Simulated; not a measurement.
# Ge2Fe4O8, a composed functional: a self-consistent calculation at fixed positions

Program: an electronic-structure code (development build), plane waves with its own PAW datasets. The cell matches entry 9009520 of the Crystallography Open Database, at 1.044 times its volume per atom.

## Input

Lengths are in Å, energies in eV and positions fractional. Keys for the starting density, mixing and convergence are left out.

```yaml
crystal:
  lattice:
    - [0.0, 4.26662021, 4.26662021]
    - [4.26662021, 0.0, 4.26662021]
    - [4.26662021, 4.26662021, 0.0]
  atoms:
    - { symbol: Ge, position: [0.125, 0.125, 0.125] }
    - { symbol: Ge, position: [0.875, 0.875, 0.875] }
    - { symbol: Fe, position: [0.5, 0.5, 0.5] }
    - { symbol: Fe, position: [0.0, 0.5, 0.5] }
    - { symbol: Fe, position: [0.5, 0.5, 0.0] }
    - { symbol: Fe, position: [0.5, 0.0, 0.5] }
    - { symbol: O, position: [0.2466, 0.2466, 0.2466] }
    - { symbol: O, position: [0.2398, 0.7534, 0.7534] }
    - { symbol: O, position: [0.2466, 0.2466, 0.7602] }
    - { symbol: O, position: [0.7534, 0.2398, 0.7534] }
    - { symbol: O, position: [0.7602, 0.2466, 0.2466] }
    - { symbol: O, position: [0.7534, 0.7534, 0.7534] }
    - { symbol: O, position: [0.2466, 0.7602, 0.2466] }
    - { symbol: O, position: [0.7534, 0.7534, 0.2398] }
kpoints:
  mp_grid: { grid: [4, 4, 4], shift: [0.0, 0.0, 0.0] }
magnetization:
  spin_polarized: false
scf:
  occupations: { method: fermi_dirac }
  lower_state_search: "off"
hamiltonian:
  pseudopotentials: { kind: paw }
  xc: { exchange: { b88: 0.21, rpbe: 0.79 }, correlation: lyp }
basis:
  ecutwfc: 420
```

## Result

- Free energy: -31100.6407 eV per cell, -2221.4743 eV per atom (its zero depends on the PAW datasets)
- Energy extrapolated to zero smearing: -31100.4754 eV per cell
- Valence electrons: 140
- k-points at the start of the run: 8
- Spin: not polarised

Electrons near each atom are the smooth valence density's integral over a sphere (radii in Å: Ge 1.40, Fe 1.40, O 0.95). The spheres may overlap, only waves up to 11 Å⁻¹ are summed, and the values aren't ionic charges.

| Atom | Electrons |
|---|---|
| Ge 1 | 14.48 |
| Ge 2 | 14.48 |
| Fe 3 | 15.44 |
| Fe 4 | 15.44 |
| Fe 5 | 15.44 |
| Fe 6 | 15.44 |
| O 7 | 5.69 |
| O 8 | 5.69 |
| O 9 | 5.69 |
| O 10 | 5.69 |
| O 11 | 5.69 |
| O 12 | 5.69 |
| O 13 | 5.69 |
| O 14 | 5.69 |

Long-wave Fourier components of the smooth valence density, as its integral over the cell times exp(-iG·r), in electrons:

| h k l | d, Å | Re | Im |
|---|---|---|---|
| 0 0 1 | 4.927 | -9.80 | 0.00 |
| 0 1 0 | 4.927 | -9.80 | 0.00 |
| 1 0 0 | 4.927 | -9.80 | 0.00 |
| 1 1 1 | 4.927 | 9.80 | 0.00 |
| 0 1 -1 | 3.017 | 19.0 | 0.00 |
| 1 0 -1 | 3.017 | 19.0 | 0.00 |
| 1 1 2 | 3.017 | -19.0 | 0.00 |
| 1 2 1 | 3.017 | -19.0 | 0.00 |
| 1 -1 0 | 3.017 | 19.0 | 0.00 |
| 2 1 1 | 3.017 | -19.0 | 0.00 |
| 0 1 2 | 2.573 | -33.5 | 0.00 |
| 0 2 1 | 2.573 | -33.5 | 0.00 |
| 1 0 2 | 2.573 | -33.5 | 0.00 |
| 1 1 -1 | 2.573 | 33.5 | 0.00 |

This state isn't known to be the ground state.
